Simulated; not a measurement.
# Fe2Ni2, PBE0: a self-consistent calculation at fixed positions

Program: an electronic-structure code (development build), plane waves with its own PAW datasets. The cell is a known structure type with other elements put in, at an estimated volume. It was generated, and needn't be a real material.

## Input

Lengths are in Å, energies in eV and positions fractional. Keys for the starting density, mixing and convergence are left out.

```yaml
crystal:
  lattice:
    - [3.68919, 0.0, 0.0]
    - [0.0, 3.68919, 0.0]
    - [0.0, 0.0, 3.044174]
  atoms:
    - { symbol: Fe, position: [0.0, 0.5, 0.5], spin: -2.8 }
    - { symbol: Fe, position: [0.5, 0.0, 0.5], spin: 2.8 }
    - { symbol: Ni, position: [0.5, 0.5, 0.0], spin: 1.4 }
    - { symbol: Ni, position: [0.0, 0.0, 0.0], spin: -1.4 }
  symmetry: { detect: false, time_reversal: true }
kpoints:
  mp_grid: { grid: [3, 3, 4], shift: [0, 0, 0] }
magnetization:
  spin_polarized: true
scf:
  occupations: { method: fermi_dirac }
hamiltonian:
  pseudopotentials: { kind: paw }
  xc: pbe0
basis:
  ecutwfc: 420
```

## Result

The hybrid ran on the mesh above. Its free energy and density were then corrected to a 5×5×6 mesh, by adding the change that a PBE run showed between the two meshes.

- Free energy: -20634.2679 eV per cell, -5158.5670 eV per atom (its zero depends on the PAW datasets)
- Valence electrons: 68
- k-points at the start of the run: 19
- Spin: collinear
- Total spin moment of the cell: about -8.8 μB

Electrons near each atom are the smooth valence density's integral over a sphere (radii in Å: Fe 1.40, Ni 1.38). The spheres may overlap, only waves up to 11 Å⁻¹ are summed, and the values aren't ionic charges. The spin moments are the program's own, from other spheres that don't overlap.

| Atom | Electrons | Spin moment, μB |
|---|---|---|
| Fe 1 | 16.03 | -3.36 |
| Fe 2 | 16.03 | -3.36 |
| Ni 3 | 18.41 | -1.06 |
| Ni 4 | 18.41 | -1.06 |

Long-wave Fourier components of the smooth valence density, as its integral over the cell times exp(-iG·r), in electrons:

| h k l | d, Å | Re | Im |
|---|---|---|---|
| 0 0 1 | 3.044 | 4.49 | 0.00 |
| 1 1 0 | 2.609 | 4.56 | 0.00 |
| 1 -1 0 | 2.609 | 4.56 | 0.00 |
| 1 1 1 | 1.981 | 37.2 | 0.00 |
| 1 1 -1 | 1.981 | 37.2 | 0.00 |
| 1 -1 1 | 1.981 | 37.2 | 0.00 |
| 1 -1 -1 | 1.981 | 37.2 | 0.00 |
| 0 2 0 | 1.845 | 34.8 | 0.00 |
| 2 0 0 | 1.845 | 34.9 | 0.00 |
| 0 2 1 | 1.578 | 3.78 | 0.00 |
| 0 2 -1 | 1.578 | 3.78 | 0.00 |
| 2 0 1 | 1.578 | 3.75 | 0.00 |
| 2 0 -1 | 1.578 | 3.75 | 0.00 |
| 0 0 2 | 1.522 | 27.7 | 0.00 |

This state isn't known to be the ground state.
